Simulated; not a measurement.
# Ge4O8, a composed functional: a self-consistent calculation at fixed positions

Program: an electronic-structure code (development build), plane waves with its own PAW datasets. The cell is strained, with displaced atoms. It was generated, and needn't be a real material.

## Input

Lengths are in Å, energies in eV and positions fractional. Keys for the starting density, mixing and convergence are left out.

```yaml
crystal:
  lattice:
    - [4.350564, -0.0336, -0.026104]
    - [-0.050581, 4.47532, 2.846279]
    - [0.016619, -4.394808, 2.722512]
  atoms:
    - { symbol: Ge, position: [0.993314, 0.993295, 0.042471] }
    - { symbol: Ge, position: [0.039703, 0.50473, 0.511551] }
    - { symbol: Ge, position: [0.532967, 0.490508, 0.000713] }
    - { symbol: Ge, position: [0.511286, 0.031978, 0.541166] }
    - { symbol: O, position: [0.368788, 0.644191, 0.335368] }
    - { symbol: O, position: [0.329494, 0.129716, 0.819145] }
    - { symbol: O, position: [0.199397, 0.173243, 0.333674] }
    - { symbol: O, position: [0.199382, 0.657406, 0.843269] }
    - { symbol: O, position: [0.723343, 0.864217, 0.169895] }
    - { symbol: O, position: [0.719125, 0.373362, 0.663167] }
    - { symbol: O, position: [0.806906, 0.368652, 0.173339] }
    - { symbol: O, position: [0.807413, 0.840266, 0.649332] }
kpoints:
  mp_grid: { grid: [4, 4, 4], shift: [0.0, 0.0, 0.0] }
magnetization:
  spin_polarized: false
scf:
  occupations: { method: fermi_dirac }
  lower_state_search: "off"
hamiltonian:
  pseudopotentials: { kind: paw }
  xc: { exchange: { rpw86: 0.19, pbe: 0.81 }, correlation: lda }
basis:
  ecutwfc: 420
```

## Result

- Free energy: -21949.2062 eV per cell, -1829.1005 eV per atom (its zero depends on the PAW datasets)
- Energy extrapolated to zero smearing: -21949.2062 eV per cell
- Valence electrons: 104
- k-points at the start of the run: 36
- Spin: not polarised

Electrons near each atom are the smooth valence density's integral over a sphere (radii in Å: Ge 1.40, O 0.95). The spheres may overlap, only waves up to 11 Å⁻¹ are summed, and the values aren't ionic charges.

| Atom | Electrons |
|---|---|
| Ge 1 | 15.43 |
| Ge 2 | 15.23 |
| Ge 3 | 15.05 |
| Ge 4 | 15.43 |
| O 5 | 5.95 |
| O 6 | 6.11 |
| O 7 | 6.07 |
| O 8 | 5.98 |
| O 9 | 6.04 |
| O 10 | 5.97 |
| O 11 | 5.93 |
| O 12 | 5.86 |

Long-wave Fourier components of the smooth valence density, as the integral over the cell of the density times exp(-iG·r), in electrons:

| h k l | d, Å | Re | Im |
|---|---|---|---|
| 0 1 0 | 4.776 | -1.30 | -1.25 |
| 0 0 1 | 4.656 | -1.09 | 0.24 |
| 0 1 -1 | 4.433 | 1.13 | 2.08 |
| 1 0 0 | 4.350 | -1.08 | 2.62 |
| 1 -1 0 | 3.245 | 1.37 | -2.12 |
| 1 1 0 | 3.187 | -0.39 | 2.93 |
| 1 0 -1 | 3.182 | -0.76 | 7.15 |
| 1 0 1 | 3.175 | 1.71 | -0.68 |
| 1 -1 1 | 3.129 | 42.1 | -13.0 |
| 1 1 -1 | 3.082 | 42.6 | 1.79 |
| 0 1 1 | 2.783 | 0.38 | 1.67 |
| 0 2 -1 | 2.642 | -0.40 | 4.18 |
| 0 1 -2 | 2.580 | -1.93 | 7.21 |
| 0 2 0 | 2.388 | 25.2 | -1.40 |

This state isn't known to be the ground state.
